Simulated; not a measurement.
# Ag4S6Ge2, PBE with spin-orbit coupling: a self-consistent calculation at fixed positions

Program: an electronic-structure code (development build), plane waves with its own PAW datasets. The cell matches entry 7209367 of the Crystallography Open Database, at 0.991 times its volume per atom.

## Input

Lengths are in Å, energies in eV and positions fractional. Keys for the starting density, mixing and convergence are left out.

```yaml
crystal:
  lattice:
    - [5.876788, 3.528266, 0.0]
    - [5.876788, -3.528266, 0.0]
    - [0.0, 0.0, -6.323864]
  atoms:
    - { symbol: Ag, position: [0.998, 0.306, 0.027] }
    - { symbol: Ag, position: [0.002, 0.694, 0.527] }
    - { symbol: Ag, position: [0.694, 0.002, 0.027] }
    - { symbol: Ag, position: [0.306, 0.998, 0.527] }
    - { symbol: S, position: [0.319, 0.681, 0.689] }
    - { symbol: S, position: [0.681, 0.319, 0.189] }
    - { symbol: S, position: [0.948, 0.336, 0.596] }
    - { symbol: S, position: [0.052, 0.664, 0.096] }
    - { symbol: S, position: [0.664, 0.052, 0.596] }
    - { symbol: S, position: [0.336, 0.948, 0.096] }
    - { symbol: Ge, position: [0.405, 0.595, 0.048] }
    - { symbol: Ge, position: [0.595, 0.405, 0.548] }
kpoints:
  mp_grid: { grid: [3, 3, 3], shift: [0.0, 0.0, 0.0] }
magnetization:
  noncollinear: true
  spin_orbit: true
scf:
  occupations: { method: cold, width: 0.1159 }
hamiltonian:
  pseudopotentials: { kind: paw_fr }
  xc: pbe
basis:
  ecutwfc: 420
```

## Result

- Free energy: -44374.4202 eV per cell, -3697.8684 eV per atom (its zero depends on the PAW datasets)
- Energy extrapolated to zero smearing: -44374.4202 eV per cell
- Valence electrons: 140
- k-points at the start of the run: 8
- Spin: spinor wavefunctions, with every site's spin moment under 0.01 μB

Electrons near each atom are the smooth valence density's integral over a sphere (radii in Å: Ag 1.40, S 1.32, Ge 1.40). The spheres may overlap, only waves up to 11 Å⁻¹ are summed, and the values aren't ionic charges.

| Atom | Electrons |
|---|---|
| Ag 1 | 18.05 |
| Ag 2 | 18.05 |
| Ag 3 | 18.05 |
| Ag 4 | 18.05 |
| S 5 | 5.59 |
| S 6 | 5.59 |
| S 7 | 5.34 |
| S 8 | 5.34 |
| S 9 | 5.34 |
| S 10 | 5.34 |
| Ge 11 | 13.30 |
| Ge 12 | 13.30 |

Long-wave Fourier components of the smooth valence density, as the integral over the cell of the density times exp(-iG·r), in electrons:

| h k l | d, Å | Re | Im |
|---|---|---|---|
| 0 1 0 | 6.050 | 2.02 | 0.00 |
| 1 0 0 | 6.050 | 2.02 | 0.00 |
| 1 1 0 | 5.877 | 7.56 | 0.00 |
| 0 1 1 | 4.372 | -2.43 | -11.5 |
| 0 1 -1 | 4.372 | 2.43 | -11.5 |
| 1 0 1 | 4.372 | 2.43 | 11.5 |
| 1 0 -1 | 4.372 | -2.43 | 11.5 |
| 1 -1 0 | 3.528 | -26.9 | 0.00 |
| 1 2 0 | 3.425 | -53.4 | 0.00 |
| 2 1 0 | 3.425 | -53.4 | 0.00 |
| 0 0 2 | 3.162 | 65.5 | -43.1 |
| 1 -1 1 | 3.081 | 5.55 | 57.3 |
| 1 -1 -1 | 3.081 | -5.55 | 57.3 |
| 0 2 0 | 3.025 | 11.6 | 0.00 |

This state isn't known to be the ground state.
